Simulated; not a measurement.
# Ti2Cl2O2, LDA with spin-orbit coupling: a self-consistent calculation at fixed positions

Program: an electronic-structure code (development build), plane waves with its own PAW datasets. The cell matches entry 1538554 of the Crystallography Open Database, at 1.024 times its volume per atom.

## Input

Lengths are in Å, energies in eV and positions fractional. Keys for the starting density, mixing and convergence are left out.

```yaml
crystal:
  lattice:
    - [3.81964, 0.0, 0.0]
    - [0.0, 3.406434, 0.0]
    - [0.0, 0.0, 8.092799]
  atoms:
    - { symbol: Ti, position: [0.0, 0.5, 0.122], spin: 1, spin_axis: [0.0, 0.0, 1.0] }
    - { symbol: Ti, position: [0.5, 0.0, 0.878], spin: 1, spin_axis: [0.0, 0.0, 1.0] }
    - { symbol: Cl, position: [0.0, 0.0, 0.32] }
    - { symbol: Cl, position: [0.5, 0.5, 0.68] }
    - { symbol: O, position: [0.0, 0.0, 0.935] }
    - { symbol: O, position: [0.5, 0.5, 0.065] }
kpoints:
  mp_grid: { grid: [5, 5, 3], shift: [0.0, 0.0, 0.0] }
magnetization:
  noncollinear: true
  spin_orbit: true
scf:
  occupations: { method: fermi_dirac, width: 0.0207 }
hamiltonian:
  pseudopotentials: { kind: paw_fr }
  xc: lda
basis:
  ecutwfc: 420
```

## Result

- Free energy: -8108.0030 eV per cell, -1351.3338 eV per atom (its zero depends on the PAW datasets)
- Energy extrapolated to zero smearing: -8107.9981 eV per cell
- Valence electrons: 50
- k-points at the start of the run: 18
- Spin: spinor wavefunctions
- Total spin moment of the cell: about (0.0, 0.0, 1.4) μB

Electrons near each atom are the smooth valence density's integral over a sphere (radii in Å: Ti 1.40, Cl 1.28, O 0.95). The spheres may overlap, only waves up to 11 Å⁻¹ are summed, and the values aren't ionic charges. The spin moments are the program's own, under a smooth weight round each atom that overlaps its neighbours', so an atom can show some of a neighbour's spin and they needn't add up to the total.

| Atom | Electrons | Spin moment (x, y, z), μB |
|---|---|---|
| Ti 1 | 11.34 | 0.00, 0.00, 0.52 |
| Ti 2 | 11.34 | 0.00, 0.00, 0.52 |
| Cl 3 | 6.26 | 0.00, 0.00, 0.04 |
| Cl 4 | 6.26 | 0.00, 0.00, 0.04 |
| O 5 | 5.69 | 0.00, 0.00, 0.08 |
| O 6 | 5.69 | 0.00, 0.00, 0.08 |

Long-wave Fourier components of the smooth valence density, as its integral over the cell times exp(-iG·r), in electrons:

| h k l | d, Å | Re | Im |
|---|---|---|---|
| 0 0 1 | 8.093 | 20.9 | 0.00 |
| 0 0 2 | 4.046 | 1.56 | 0.00 |
| 1 0 1 | 3.454 | 0.00 | -14.7 |
| 1 0 -1 | 3.454 | 0.00 | 14.7 |
| 0 1 1 | 3.140 | 0.00 | 7.26 |
| 0 1 -1 | 3.140 | 0.00 | -7.26 |
| 1 0 2 | 2.778 | 0.00 | -2.75 |
| 1 0 -2 | 2.778 | 0.00 | 2.75 |
| 0 0 3 | 2.698 | -0.38 | 0.00 |
| 0 1 2 | 2.606 | 0.00 | 22.9 |
| 0 1 -2 | 2.606 | 0.00 | -22.9 |
| 1 1 0 | 2.542 | 0.54 | 0.00 |
| 1 -1 0 | 2.542 | 0.54 | 0.00 |
| 1 1 1 | 2.425 | -3.73 | 0.00 |

This state isn't known to be the ground state.
